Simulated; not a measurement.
# Si2Co4O8, r2SCAN: a self-consistent calculation at fixed positions

Program: an electronic-structure code (development build), plane waves with its own PAW datasets. The cell is a known structure type with other elements put in, at an estimated volume. It was generated, and needn't be a real material.

## Input

Lengths are in Å, energies in eV and positions fractional. Keys for the starting density, mixing and convergence are left out.

```yaml
crystal:
  lattice:
    - [0.0, 5.4237538, 0.0]
    - [4.73988919, -2.7118774, 0.0]
    - [0.0, 0.0, -4.59368364]
  atoms:
    - { symbol: Si, position: [0.333, 0.666, 0.1013] }
    - { symbol: Si, position: [0.667, 0.334, 0.8987] }
    - { symbol: Co, position: [0.0, 0.0, 0.0] }
    - { symbol: Co, position: [0.5, 0.0, 0.5] }
    - { symbol: Co, position: [0.5, 0.5, 0.5] }
    - { symbol: Co, position: [0.0, 0.5, 0.5] }
    - { symbol: O, position: [0.8194, 0.6388, 0.778] }
    - { symbol: O, position: [0.1806, 0.3612, 0.222] }
    - { symbol: O, position: [0.3341, 0.6682, 0.7647] }
    - { symbol: O, position: [0.6659, 0.3318, 0.2353] }
    - { symbol: O, position: [0.3611, 0.1816, 0.7747] }
    - { symbol: O, position: [0.1795, 0.8184, 0.2253] }
    - { symbol: O, position: [0.6389, 0.8184, 0.2253] }
    - { symbol: O, position: [0.8205, 0.1816, 0.7747] }
kpoints:
  mp_grid: { grid: [4, 4, 4], shift: [0.0, 0.0, 0.5] }
magnetization:
  spin_polarized: false
scf:
  occupations: { method: fermi_dirac }
  lower_state_search: "off"
hamiltonian:
  pseudopotentials: { kind: paw }
  xc: r2scan
basis:
  ecutwfc: 500
```

## Result

- Free energy: -26350.4954 eV per cell, -1882.1782 eV per atom (its zero depends on the PAW datasets)
- Energy extrapolated to zero smearing: -26350.2341 eV per cell
- Valence electrons: 124
- k-points at the start of the run: 20
- Spin: not polarised

Electrons near each atom are the smooth valence density's integral over a sphere (radii in Å: Si 1.40, Co 1.39, O 0.95). The spheres may overlap, only waves up to 11 Å⁻¹ are summed, and the values aren't ionic charges.

| Atom | Electrons |
|---|---|
| Si 1 | 9.19 |
| Si 2 | 9.19 |
| Co 3 | 17.11 |
| Co 4 | 17.63 |
| Co 5 | 17.65 |
| Co 6 | 17.65 |
| O 7 | 5.99 |
| O 8 | 5.99 |
| O 9 | 6.02 |
| O 10 | 6.02 |
| O 11 | 6.00 |
| O 12 | 6.00 |
| O 13 | 6.00 |
| O 14 | 6.00 |

Long-wave Fourier components of the smooth valence density, as the integral over the cell of the density times exp(-iG·r), in electrons:

| h k l | d, Å | Re | Im |
|---|---|---|---|
| 0 1 0 | 4.740 | -5.48 | 0.00 |
| 1 0 0 | 4.708 | -5.36 | 0.00 |
| 1 -1 0 | 4.708 | -5.36 | 0.00 |
| 0 0 1 | 4.594 | -19.8 | 0.00 |
| 0 1 1 | 3.299 | 27.9 | 0.00 |
| 0 1 -1 | 3.299 | 22.0 | 0.00 |
| 1 0 1 | 3.288 | 22.2 | 0.00 |
| 1 0 -1 | 3.288 | 28.0 | 0.00 |
| 1 -1 1 | 3.288 | 28.0 | 0.00 |
| 1 -1 -1 | 3.288 | 22.2 | 0.00 |
| 1 1 0 | 2.730 | 2.10 | 0.00 |
| 1 -2 0 | 2.730 | 2.10 | 0.00 |
| 2 -1 0 | 2.712 | 2.02 | 0.00 |
| 0 2 0 | 2.370 | 28.5 | 0.00 |

This state isn't known to be the ground state. Spin polarisation was switched off, and a magnetic state may lie much lower.
